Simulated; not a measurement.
# K4Ag2As2, r2SCAN: a self-consistent calculation at fixed positions

Program: an electronic-structure code (development build), plane waves with its own PAW datasets. The cell is strained, with displaced atoms. It was generated, and needn't be a real material.

## Input

Lengths are in Å, energies in eV and positions fractional. Keys for the starting density, mixing and convergence are left out.

```yaml
crystal:
  lattice:
    - [4.922454, 3.891875, 0.115794]
    - [4.941725, -3.916257, -0.06894]
    - [-0.02815, -0.140417, -5.948669]
  atoms:
    - { symbol: K, position: [0.68182, 0.979883, 0.753339] }
    - { symbol: K, position: [0.291513, 0.041269, 0.237891] }
    - { symbol: K, position: [0.964181, 0.704161, 0.260128] }
    - { symbol: K, position: [0.018287, 0.32481, 0.754611] }
    - { symbol: Ag, position: [0.495625, 0.493382, 0.973637] }
    - { symbol: Ag, position: [0.488852, 0.486657, 0.480458] }
    - { symbol: As, position: [0.251652, 0.756324, 0.741534] }
    - { symbol: As, position: [0.760176, 0.237954, 0.251857] }
kpoints:
  mp_grid: { grid: [3, 3, 3], shift: [0.5, 0.0, 0.0] }
magnetization:
  spin_polarized: false
scf:
  occupations: { method: fermi_dirac }
  lower_state_search: "off"
hamiltonian:
  pseudopotentials: { kind: paw }
  xc: r2scan
basis:
  ecutwfc: 500
```

## Result

- Free energy: -31110.7236 eV per cell, -3888.8405 eV per atom (its zero depends on the PAW datasets)
- Energy extrapolated to zero smearing: -31110.7235 eV per cell
- Valence electrons: 104
- k-points at the start of the run: 14
- Spin: not polarised

Electrons near each atom are the smooth valence density's integral over a sphere (radii in Å: K 1.40, Ag 1.40, As 1.40). The spheres may overlap, only waves up to 11 Å⁻¹ are summed, and the values aren't ionic charges.

| Atom | Electrons |
|---|---|
| K 1 | 7.85 |
| K 2 | 7.85 |
| K 3 | 7.85 |
| K 4 | 7.85 |
| Ag 5 | 18.21 |
| Ag 6 | 18.14 |
| As 7 | 14.19 |
| As 8 | 14.14 |

Long-wave Fourier components of the smooth valence density, as the integral over the cell of the density times exp(-iG·r), in electrons:

| h k l | d, Å | Re | Im |
|---|---|---|---|
| 0 1 0 | 6.135 | -23.3 | -2.60 |
| 1 0 0 | 6.103 | -23.7 | -1.29 |
| 0 0 1 | 5.944 | -0.54 | 0.72 |
| 1 1 0 | 4.932 | 43.8 | 3.26 |
| 1 0 -1 | 4.353 | -15.1 | 3.20 |
| 0 1 1 | 4.337 | -14.6 | -2.55 |
| 0 1 -1 | 4.204 | 15.7 | 1.47 |
| 1 0 1 | 4.170 | 14.1 | -1.74 |
| 1 -1 0 | 3.901 | 1.52 | 0.25 |
| 1 1 -1 | 3.813 | -1.67 | -2.01 |
| 1 1 1 | 3.777 | -0.18 | -1.91 |
| 1 -1 -1 | 3.334 | 20.0 | 2.91 |
| 1 -1 1 | 3.193 | -18.3 | -2.41 |
| 0 2 0 | 3.067 | 7.30 | 2.58 |

This state isn't known to be the ground state.
